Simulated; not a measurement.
# FMg, PBE: a self-consistent calculation at fixed positions

Program: an electronic-structure code (development build), plane waves with its own PAW datasets. The cell is a known structure type with other elements put in, at an estimated volume. It was generated, and needn't be a real material.

## Input

Lengths are in Å, energies in eV and positions fractional. Keys for the starting density, mixing and convergence are left out.

```yaml
crystal:
  lattice:
    - [3.270247, 0.0, 0.0]
    - [0.0, 3.270247, 0.0]
    - [0.0, 0.0, 3.270247]
  atoms:
    - { symbol: F, position: [0.5, 0.5, 0.5] }
    - { symbol: Mg, position: [0.0, 0.0, 0.0] }
kpoints:
  mp_grid: { grid: [6, 6, 6], shift: [0.5, 0.5, 0.5] }
magnetization:
  spin_polarized: false
scf:
  occupations: { method: fermi_dirac }
  lower_state_search: "off"
hamiltonian:
  pseudopotentials: { kind: paw }
  xc: pbe
basis:
  ecutwfc: 420
```

## Result

- Free energy: -2732.3434 eV per cell, -1366.1717 eV per atom (its zero depends on the PAW datasets)
- Energy extrapolated to zero smearing: -2732.3264 eV per cell
- Valence electrons: 17
- k-points at the start of the run: 10
- Spin: not polarised

Electrons near each atom are the smooth valence density's integral over a sphere (radii in Å: F 0.96, Mg 1.40). The spheres may overlap, only waves up to 11 Å⁻¹ are summed, and the values aren't ionic charges.

| Atom | Electrons |
|---|---|
| F 1 | 6.61 |
| Mg 2 | 8.58 |

Long-wave Fourier components of the smooth valence density, as its integral over the cell times exp(-iG·r), in electrons:

| h k l | d, Å | Re | Im |
|---|---|---|---|
| 0 0 1 | 3.270 | 1.51 | 0.00 |
| 0 1 0 | 3.270 | 1.51 | 0.00 |
| 1 0 0 | 3.270 | 1.51 | 0.00 |
| 0 1 1 | 2.312 | 10.8 | 0.00 |
| 0 1 -1 | 2.312 | 10.8 | 0.00 |
| 1 0 1 | 2.312 | 10.8 | 0.00 |
| 1 0 -1 | 2.312 | 10.8 | 0.00 |
| 1 1 0 | 2.312 | 10.8 | 0.00 |
| 1 -1 0 | 2.312 | 10.8 | 0.00 |
| 1 1 1 | 1.888 | 1.92 | 0.00 |
| 1 1 -1 | 1.888 | 1.92 | 0.00 |
| 1 -1 1 | 1.888 | 1.92 | 0.00 |
| 1 -1 -1 | 1.888 | 1.92 | 0.00 |
| 0 0 2 | 1.635 | 8.01 | 0.00 |

This state isn't known to be the ground state.
